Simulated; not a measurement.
# In3W, PBE: a self-consistent calculation at fixed positions

Program: an electronic-structure code (development build), plane waves with its own PAW datasets. The cell is a known structure type with other elements put in, at an estimated volume. It was generated, and needn't be a real material.

## Input

Lengths are in Å, energies in eV and positions fractional. Keys for the starting density, mixing and convergence are left out.

```yaml
crystal:
  lattice:
    - [4.449912, 0.0, 0.0]
    - [0.0, 4.449912, 0.0]
    - [0.0, 0.0, 4.449912]
  atoms:
    - { symbol: In, position: [0.0, 0.5, 0.5] }
    - { symbol: In, position: [0.5, 0.0, 0.5] }
    - { symbol: In, position: [0.5, 0.5, 0.0] }
    - { symbol: W, position: [0.0, 0.0, 0.0] }
kpoints:
  mp_grid: { grid: [4, 4, 4], shift: [0.0, 0.0, 0.0] }
magnetization:
  spin_polarized: false
scf:
  occupations: { method: fermi_dirac }
  lower_state_search: "off"
hamiltonian:
  pseudopotentials: { kind: paw }
  xc: pbe
basis:
  ecutwfc: 420
```

## Result

- Free energy: -27175.4961 eV per cell, -6793.8740 eV per atom (its zero depends on the PAW datasets)
- Energy extrapolated to zero smearing: -27175.4238 eV per cell
- Valence electrons: 53
- k-points at the start of the run: 10
- Spin: not polarised

Electrons near each atom are the smooth valence density's integral over a sphere (radii in Å: In 1.40, W 1.40). The spheres may overlap, only waves up to 11 Å⁻¹ are summed, and the values aren't ionic charges.

| Atom | Electrons |
|---|---|
| In 1 | 11.48 |
| In 2 | 11.48 |
| In 3 | 11.48 |
| W 4 | 12.09 |

Long-wave Fourier components of the smooth valence density, as its integral over the cell times exp(-iG·r), in electrons:

| h k l | d, Å | Re | Im |
|---|---|---|---|
| 0 0 1 | 4.450 | 0.41 | 0.00 |
| 0 1 0 | 4.450 | 0.41 | 0.00 |
| 1 0 0 | 4.450 | 0.41 | 0.00 |
| 0 1 1 | 3.147 | -0.22 | 0.00 |
| 0 1 -1 | 3.147 | -0.22 | 0.00 |
| 1 0 1 | 3.147 | -0.22 | 0.00 |
| 1 0 -1 | 3.147 | -0.22 | 0.00 |
| 1 1 0 | 3.147 | -0.22 | 0.00 |
| 1 -1 0 | 3.147 | -0.22 | 0.00 |
| 1 1 1 | 2.569 | 25.3 | 0.00 |
| 1 1 -1 | 2.569 | 25.3 | 0.00 |
| 1 -1 1 | 2.569 | 25.3 | 0.00 |
| 1 -1 -1 | 2.569 | 25.3 | 0.00 |
| 0 0 2 | 2.225 | 21.1 | 0.00 |

This state isn't known to be the ground state.
